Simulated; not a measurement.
# Hg2Ge2S2, LDA: a self-consistent calculation at fixed positions

Program: an electronic-structure code (development build), plane waves with its own PAW datasets. The cell is a known structure type with other elements put in, at an estimated volume. It was generated, and needn't be a real material.

## Input

Lengths are in Å, energies in eV and positions fractional. Keys for the starting density, mixing and convergence are left out.

```yaml
crystal:
  lattice:
    - [2.99949, 3.735088, 0.0]
    - [2.99949, -3.735088, 0.0]
    - [0.0, 0.0, -6.204528]
  atoms:
    - { symbol: Hg, position: [0.373, 0.627, 0.75] }
    - { symbol: Hg, position: [0.627, 0.373, 0.25] }
    - { symbol: Ge, position: [0.0, 0.0, 0.0] }
    - { symbol: Ge, position: [0.0, 0.0, 0.5] }
    - { symbol: S, position: [0.792, 0.208, 0.75] }
    - { symbol: S, position: [0.208, 0.792, 0.25] }
kpoints:
  mp_grid: { grid: [4, 4, 3], shift: [0.0, 0.0, 0.0] }
magnetization:
  spin_polarized: false
scf:
  occupations: { method: fermi_dirac, width: 0.0121 }
  lower_state_search: "off"
hamiltonian:
  pseudopotentials: { kind: paw }
  xc: lda
basis:
  ecutwfc: 420
```

## Result

- Free energy: -37211.4801 eV per cell, -6201.9133 eV per atom (its zero depends on the PAW datasets)
- Energy extrapolated to zero smearing: -37211.4781 eV per cell
- Valence electrons: 80
- k-points at the start of the run: 14
- Spin: not polarised

Electrons near each atom are the smooth valence density's integral over a sphere (radii in Å: Hg 1.40, Ge 1.40, S 1.32). The spheres may overlap, only waves up to 11 Å⁻¹ are summed, and the values aren't ionic charges.

| Atom | Electrons |
|---|---|
| Hg 1 | 18.49 |
| Hg 2 | 18.49 |
| Ge 3 | 12.97 |
| Ge 4 | 12.97 |
| S 5 | 5.36 |
| S 6 | 5.36 |

Long-wave Fourier components of the smooth valence density, as its integral over the cell times exp(-iG·r), in electrons:

| h k l | d, Å | Re | Im |
|---|---|---|---|
| 0 1 0 | 4.677 | 2.77 | 0.00 |
| 1 0 0 | 4.677 | 2.77 | 0.00 |
| 1 -1 0 | 3.735 | 14.5 | 0.00 |
| 1 0 1 | 3.735 | 14.2 | 0.00 |
| 1 0 -1 | 3.735 | -14.2 | 0.00 |
| 0 1 1 | 3.735 | -14.2 | 0.00 |
| 0 1 -1 | 3.735 | 14.2 | 0.00 |
| 1 -1 1 | 3.200 | -29.3 | 0.00 |
| 1 -1 -1 | 3.200 | 29.3 | 0.00 |
| 0 0 2 | 3.102 | -11.7 | 0.00 |
| 1 1 0 | 2.999 | 49.5 | 0.00 |
| 0 1 2 | 2.585 | 31.6 | 0.00 |
| 0 1 -2 | 2.585 | 31.6 | 0.00 |
| 1 0 2 | 2.585 | 31.6 | 0.00 |

This state isn't known to be the ground state.
